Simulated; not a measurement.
# La3Mg3Tl3, a composed functional: a self-consistent calculation at fixed positions

Program: an electronic-structure code (development build), plane waves with its own PAW datasets. The cell matches entry 7222792 of the Crystallography Open Database, at 0.989 times its volume per atom.

## Input

Lengths are in Å, energies in eV and positions fractional. Keys for the starting density, mixing and convergence are left out.

```yaml
crystal:
  lattice:
    - [7.783247, 0.0, 0.0]
    - [-3.891624, 6.740493, 0.0]
    - [0.0, 0.0, 4.760203]
  atoms:
    - { symbol: La, position: [0.42374, 0.0, 0.0] }
    - { symbol: La, position: [0.57626, 0.57626, 0.0] }
    - { symbol: La, position: [0.0, 0.42374, 0.0] }
    - { symbol: Mg, position: [0.7552, 0.0, 0.5] }
    - { symbol: Mg, position: [0.2448, 0.2448, 0.5] }
    - { symbol: Mg, position: [0.0, 0.7552, 0.5] }
    - { symbol: Tl, position: [0.0, 0.0, 0.0] }
    - { symbol: Tl, position: [0.6667, 0.3333, 0.5] }
    - { symbol: Tl, position: [0.3333, 0.6667, 0.5] }
kpoints:
  mp_grid: { grid: [2, 2, 2], shift: [0, 0, 0] }
magnetization:
  spin_polarized: false
scf:
  occupations: { method: fermi_dirac }
hamiltonian:
  pseudopotentials: { kind: paw }
  xc:
    exchange: pbe
    correlation: pbe
    exx: { coeff: 0.187, omega: 0.137 }
basis:
  ecutwfc: 420
```

## Result

The hybrid ran on the mesh above. Its free energy and density were then corrected to a 3×3×4 mesh, by adding the change that a PBE run showed between the two meshes.

- Free energy: -58876.5739 eV per cell, -6541.8415 eV per atom (its zero depends on the PAW datasets)
- Valence electrons: 102
- k-points at the start of the run: 6
- Spin: not polarised

Electrons near each atom are the smooth valence density's integral over a sphere (radii in Å: La 1.40, Mg 1.40, Tl 1.40). The spheres may overlap, only waves up to 11 Å⁻¹ are summed, and the values aren't ionic charges.

| Atom | Electrons |
|---|---|
| La 1 | 8.14 |
| La 2 | 8.14 |
| La 3 | 8.14 |
| Mg 4 | 8.90 |
| Mg 5 | 8.90 |
| Mg 6 | 8.90 |
| Tl 7 | 11.45 |
| Tl 8 | 11.51 |
| Tl 9 | 11.51 |

Long-wave Fourier components of the smooth valence density, as its integral over the cell times exp(-iG·r), in electrons:

| h k l | d, Å | Re | Im |
|---|---|---|---|
| 0 1 0 | 6.740 | 2.89 | 0.00 |
| 1 0 0 | 6.740 | 2.89 | 0.00 |
| 1 -1 0 | 6.740 | 2.88 | 0.00 |
| 0 0 1 | 4.760 | -14.3 | 0.00 |
| 1 1 0 | 3.892 | 12.4 | 5.31 |
| 1 -2 0 | 3.892 | 12.4 | 5.31 |
| 2 -1 0 | 3.892 | 12.4 | -5.31 |
| 0 1 1 | 3.888 | 4.79 | 0.00 |
| 0 1 -1 | 3.888 | 4.79 | 0.00 |
| 1 0 1 | 3.888 | 4.79 | 0.00 |
| 1 0 -1 | 3.888 | 4.79 | 0.00 |
| 1 -1 1 | 3.888 | 4.80 | 0.00 |
| 1 -1 -1 | 3.888 | 4.80 | 0.00 |
| 0 2 0 | 3.370 | 2.60 | 0.00 |

This state isn't known to be the ground state.
